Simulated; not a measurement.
# O6CoReNa2, r2SCAN +U: a self-consistent calculation at fixed positions

Program: an electronic-structure code (development build), plane waves with its own PAW datasets. The cell is a known structure type with other elements put in, at an estimated volume. It was generated, and needn't be a real material.

## Input

Lengths are in Å, energies in eV and positions fractional. Keys for the starting density, mixing and convergence are left out.

```yaml
crystal:
  lattice:
    - [0.0, 5.342417, 0.0]
    - [5.342417, 0.0, 0.0]
    - [2.671208, 2.671208, -3.818084]
  atoms:
    - { symbol: O, position: [0.2282, 0.2897, 0.0] }
    - { symbol: O, position: [0.2897, 0.7718, 0.0] }
    - { symbol: O, position: [0.7718, 0.7103, 0.0] }
    - { symbol: O, position: [0.7103, 0.2282, 0.0] }
    - { symbol: Co, position: [0.0, 0.0, 0.0] }
    - { symbol: Re, position: [0.5, 0.5, 0.0] }
    - { symbol: Na, position: [0.75, 0.25, 0.5] }
    - { symbol: Na, position: [0.25, 0.75, 0.5] }
    - { symbol: O, position: [0.2575, 0.2575, 0.485] }
    - { symbol: O, position: [0.7425, 0.7425, 0.515] }
kpoints:
  mp_grid: { grid: [4, 4, 5], shift: [0.0, 0.0, 0.5] }
magnetization:
  spin_polarized: false
scf:
  occupations: { method: cold, width: 0.1091 }
  lower_state_search: "off"
hamiltonian:
  pseudopotentials: { kind: paw }
  xc: r2scan
  hubbard:
    projectors: all-electron-ortho-atomic
    sites: [{ species: Co, l: d, u_eff: 2.71 }]
basis:
  ecutwfc: 500
```

## Result

- Free energy: -22400.7064 eV per cell, -2240.0706 eV per atom (its zero depends on the PAW datasets)
- Energy extrapolated to zero smearing: -22400.7064 eV per cell
- Valence electrons: 86
- k-points at the start of the run: 42
- Spin: not polarised

Electrons near each atom are the smooth valence density's integral over a sphere (radii in Å: O 0.95, Co 1.39, Re 1.40, Na 1.40). The spheres may overlap, only waves up to 11 Å⁻¹ are summed, and the values aren't ionic charges.

| Atom | Electrons |
|---|---|
| O 1 | 5.80 |
| O 2 | 5.80 |
| O 3 | 5.80 |
| O 4 | 5.80 |
| Co 5 | 17.09 |
| Re 6 | 15.38 |
| Na 7 | 8.28 |
| Na 8 | 8.28 |
| O 9 | 5.78 |
| O 10 | 5.78 |

Eigenvalues of the Hubbard occupation matrices (for one spin):

- Co 5 3d: 0.30 0.30 0.99 0.99 0.99

Long-wave Fourier components of the smooth valence density, as its integral over the cell times exp(-iG·r), in electrons:

| h k l | d, Å | Re | Im |
|---|---|---|---|
| 0 1 0 | 4.378 | 1.96 | 0.00 |
| 0 1 1 | 4.378 | 1.96 | 0.00 |
| 1 0 0 | 4.378 | 1.96 | 0.00 |
| 1 0 1 | 4.378 | 1.96 | 0.00 |
| 0 0 1 | 3.818 | 19.0 | 0.00 |
| 1 1 1 | 3.778 | 18.2 | 0.00 |
| 1 -1 0 | 3.778 | 18.2 | 0.00 |
| 1 1 0 | 2.685 | 22.4 | 0.00 |
| 1 1 2 | 2.685 | 22.4 | 0.00 |
| 1 -1 1 | 2.685 | 22.4 | 0.00 |
| 1 -1 -1 | 2.685 | 22.4 | 0.00 |
| 0 2 1 | 2.671 | 24.2 | 0.00 |
| 2 0 1 | 2.671 | 24.2 | 0.00 |
| 0 1 2 | 2.298 | 5.14 | 0.00 |

This state isn't known to be the ground state.
